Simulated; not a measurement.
# Ag6K2Se4, r2SCAN: a self-consistent calculation at fixed positions

Program: an electronic-structure code (development build), plane waves with its own PAW datasets. The cell is a crystal's, with a point defect. It was generated, and needn't be a real material.

## Input

Lengths are in Å, energies in eV and positions fractional. Keys for the starting density, mixing and convergence are left out.

```yaml
crystal:
  lattice:
    - [0.033613, 4.58214, -0.106857]
    - [8.2445, -2.227394, -0.0985]
    - [3.902429, 0.221581, -8.014405]
  atoms:
    - { symbol: Ag, position: [0.69154, 0.384364, 0.539539] }
    - { symbol: Ag, position: [0.346137, 0.6114, 0.427439] }
    - { symbol: K, position: [0.109198, 0.268614, 0.953801] }
    - { symbol: Se, position: [0.860487, 0.723425, 0.038027] }
    - { symbol: Ag, position: [0.608626, 0.19576, 0.339866] }
    - { symbol: Ag, position: [0.40894, 0.804526, 0.665077] }
    - { symbol: Se, position: [0.519656, 0.032973, 0.797487] }
    - { symbol: Se, position: [0.508121, 0.977272, 0.222173] }
    - { symbol: Se, position: [0.190799, 0.411697, 0.30475] }
    - { symbol: K, position: [0.806673, 0.587685, 0.709347] }
    - { symbol: Ag, position: [0.053259, 0.119947, 0.594994] }
    - { symbol: Ag, position: [0.948954, 0.877484, 0.403584] }
kpoints:
  mp_grid: { grid: [4, 3, 3], shift: [0.0, 0.0, 0.5] }
magnetization:
  spin_polarized: false
scf:
  occupations: { method: fermi_dirac, width: 0.0125 }
  lower_state_search: "off"
hamiltonian:
  pseudopotentials: { kind: paw }
  xc: r2scan
total_charge: -2
basis:
  ecutwfc: 500
```

## Result

- Free energy: -70601.1125 eV per cell, -5883.4260 eV per atom (its zero depends on the PAW datasets)
- Energy extrapolated to zero smearing: -70601.1094 eV per cell
- Valence electrons: 198
- k-points at the start of the run: 19
- Spin: not polarised

Electrons near each atom are the smooth valence density's integral over a sphere (radii in Å: Ag 1.40, K 1.40, Se 1.40). The spheres may overlap, only waves up to 11 Å⁻¹ are summed, and the values aren't ionic charges.

| Atom | Electrons |
|---|---|
| Ag 1 | 18.12 |
| Ag 2 | 18.20 |
| K 3 | 7.85 |
| Se 4 | 14.84 |
| Ag 5 | 18.13 |
| Ag 6 | 18.07 |
| Se 7 | 14.98 |
| Se 8 | 15.15 |
| Se 9 | 15.12 |
| K 10 | 8.06 |
| Ag 11 | 18.09 |
| Ag 12 | 18.06 |

Long-wave Fourier components of the smooth valence density, as its integral over the cell times exp(-iG·r), in electrons:

| h k l | d, Å | Re | Im |
|---|---|---|---|
| 0 0 1 | 7.935 | -58.8 | -11.5 |
| 0 1 0 | 7.361 | 17.3 | 2.36 |
| 0 1 1 | 7.295 | -0.05 | 17.6 |
| 0 1 -1 | 4.477 | 13.0 | 1.57 |
| 0 1 2 | 4.433 | -15.1 | 0.80 |
| 1 -1 0 | 4.381 | -14.6 | 5.28 |
| 1 0 0 | 4.362 | -15.8 | 5.12 |
| 1 0 1 | 4.150 | 4.08 | 4.67 |
| 0 2 1 | 4.131 | 6.34 | -10.1 |
| 1 -1 -1 | 3.990 | -4.56 | -5.15 |
| 0 0 2 | 3.967 | -1.66 | 10.1 |
| 1 -1 1 | 3.697 | 6.49 | -8.70 |
| 0 2 0 | 3.680 | -3.03 | 1.39 |
| 0 2 2 | 3.648 | -28.9 | 4.49 |

This state isn't known to be the ground state.
